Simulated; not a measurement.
# Br3NLi6, r2SCAN: a self-consistent calculation at fixed positions

Program: an electronic-structure code (development build), plane waves with its own PAW datasets. The cell is a slab in vacuum. It was generated, and needn't be a real material.

## Input

Lengths are in Å, energies in eV and positions fractional. Keys for the starting density, mixing and convergence are left out.

```yaml
crystal:
  lattice:
    - [6.198231, 0.0, 0.0]
    - [-0.009806, 6.200827, 0.0]
    - [0.0, 0.0, 11.827962]
  atoms:
    - { symbol: Br, position: [0.093691, 0.083642, 0.065415] }
    - { symbol: Br, position: [0.086765, 0.579154, 0.250273] }
    - { symbol: Br, position: [0.563063, 0.093382, 0.266304] }
    - { symbol: "N", position: [0.57718, 0.587016, 0.062152] }
    - { symbol: Li, position: [0.423107, 0.786193, 0.067736] }
    - { symbol: Li, position: [0.594803, 0.583673, 0.205273] }
    - { symbol: Li, position: [0.789005, 0.418106, 0.069924] }
    - { symbol: Li, position: [0.089881, 0.080866, 0.304741] }
    - { symbol: Li, position: [0.403197, 0.410489, 0.069794] }
    - { symbol: Li, position: [0.762413, 0.773274, 0.062207] }
kpoints:
  mp_grid: { grid: [3, 3, 1], shift: [0.5, 0.5, 0.0] }
magnetization:
  spin_polarized: false
scf:
  occupations: { method: fermi_dirac }
  lower_state_search: "off"
hamiltonian:
  pseudopotentials: { kind: paw }
  xc: r2scan
basis:
  ecutwfc: 500
```

## Result

- Free energy: -10001.5908 eV per cell, -1000.1591 eV per atom (its zero depends on the PAW datasets)
- Energy extrapolated to zero smearing: -10001.5908 eV per cell
- Valence electrons: 44
- k-points at the start of the run: 5
- Spin: not polarised

Electrons near each atom are the smooth valence density's integral over a sphere (radii in Å: Br 1.40, N 1.02, Li 1.40). The spheres may overlap, only waves up to 11 Å⁻¹ are summed, and the values aren't ionic charges.

| Atom | Electrons |
|---|---|
| Br 1 | 6.12 |
| Br 2 | 6.08 |
| Br 3 | 6.07 |
| N 4 | 5.20 |
| Li 5 | 4.01 |
| Li 6 | 3.49 |
| Li 7 | 3.54 |
| Li 8 | 2.19 |
| Li 9 | 4.08 |
| Li 10 | 3.76 |

Long-wave Fourier components of the smooth valence density, as its integral over the cell times exp(-iG·r), in electrons:

| h k l | d, Å | Re | Im |
|---|---|---|---|
| 0 0 1 | 11.828 | 20.3 | -27.9 |
| 0 1 0 | 6.201 | -3.10 | 1.74 |
| 1 0 0 | 6.198 | -3.66 | 0.81 |
| 0 0 2 | 5.914 | -1.41 | -13.7 |
| 0 1 1 | 5.492 | -3.80 | 4.46 |
| 0 1 -1 | 5.492 | -4.60 | 1.50 |
| 1 0 1 | 5.490 | -3.67 | 3.61 |
| 1 0 -1 | 5.490 | -3.47 | 0.28 |
| 1 -1 0 | 4.387 | 5.81 | -0.65 |
| 1 1 0 | 4.380 | 1.34 | -5.85 |
| 0 1 2 | 4.280 | 1.54 | 6.94 |
| 0 1 -2 | 4.280 | -4.76 | -3.18 |
| 1 0 2 | 4.279 | 0.06 | 5.33 |
| 1 0 -2 | 4.279 | -4.09 | -1.79 |

This state isn't known to be the ground state.
